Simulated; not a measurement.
# Sr4Cr2N6, a composed functional: a self-consistent calculation at fixed positions

Program: an electronic-structure code (development build), plane waves with its own PAW datasets. The cell matches entry 7012865 of the Crystallography Open Database, at 1.016 times its volume per atom.

## Input

Lengths are in Å, energies in eV and positions fractional. Keys for the starting density, mixing and convergence are left out.

```yaml
crystal:
  lattice:
    - [5.74930872, 0.0, 0.0]
    - [2.58302145, 5.39989416, 0.0]
    - [2.50564411, 1.006217, 6.126483]
  atoms:
    - { symbol: Sr, position: [0.34312, 0.05436, 0.80488] }
    - { symbol: Sr, position: [0.65688, 0.94564, 0.19512] }
    - { symbol: Sr, position: [0.08398, 0.68416, 0.67076] }
    - { symbol: Sr, position: [0.91602, 0.31584, 0.32924] }
    - { symbol: Cr, position: [0.35986, 0.55818, 0.18368] }
    - { symbol: Cr, position: [0.64014, 0.44182, 0.81632] }
    - { symbol: "N", position: [0.129, 0.8568, 0.2391] }
    - { symbol: "N", position: [0.871, 0.1432, 0.7609] }
    - { symbol: "N", position: [0.309, 0.4133, 0.9924] }
    - { symbol: "N", position: [0.691, 0.5867, 0.0076] }
    - { symbol: "N", position: [0.3997, 0.3369, 0.4122] }
    - { symbol: "N", position: [0.6003, 0.6631, 0.5878] }
kpoints:
  mp_grid: { grid: [4, 4, 3], shift: [0.0, 0.0, 0.0] }
magnetization:
  spin_polarized: false
scf:
  occupations: { method: tetrahedron }
  lower_state_search: "off"
hamiltonian:
  pseudopotentials: { kind: paw }
  xc: { exchange: { pbe: 0.43, rpbe: 0.57 }, correlation: lyp }
basis:
  ecutwfc: 420
```

## Result

- Free energy: -23274.8808 eV per cell, -1939.5734 eV per atom (its zero depends on the PAW datasets)
- Valence electrons: 98
- k-points at the start of the run: 26
- Spin: not polarised

Electrons near each atom are the smooth valence density's integral over a sphere (radii in Å: Sr 1.40, Cr 1.40, N 1.02). The spheres may overlap, only waves up to 11 Å⁻¹ are summed, and the values aren't ionic charges.

| Atom | Electrons |
|---|---|
| Sr 1 | 8.10 |
| Sr 2 | 8.10 |
| Sr 3 | 8.13 |
| Sr 4 | 8.13 |
| Cr 5 | 15.26 |
| Cr 6 | 15.26 |
| N 7 | 4.88 |
| N 8 | 4.88 |
| N 9 | 4.92 |
| N 10 | 4.92 |
| N 11 | 4.91 |
| N 12 | 4.91 |

Long-wave Fourier components of the smooth valence density, as its integral over the cell times exp(-iG·r), in electrons:

| h k l | d, Å | Re | Im |
|---|---|---|---|
| 0 0 1 | 6.127 | 9.84 | 0.00 |
| 0 1 0 | 5.329 | -21.4 | 0.00 |
| 1 0 0 | 4.970 | -14.8 | 0.00 |
| 1 1 1 | 4.646 | 14.4 | 0.00 |
| 1 0 1 | 4.547 | -18.9 | 0.00 |
| 1 1 0 | 4.546 | 17.1 | 0.00 |
| 0 1 1 | 4.388 | -0.92 | 0.00 |
| 0 1 -1 | 3.732 | -9.03 | 0.00 |
| 1 1 2 | 3.201 | -2.72 | 0.00 |
| 1 -1 0 | 3.116 | 7.32 | 0.00 |
| 1 1 -1 | 3.105 | -6.45 | 0.00 |
| 0 0 2 | 3.063 | -21.9 | 0.00 |
| 1 0 2 | 3.022 | -8.43 | 0.00 |
| 1 2 1 | 2.952 | 0.46 | 0.00 |

This state isn't known to be the ground state.
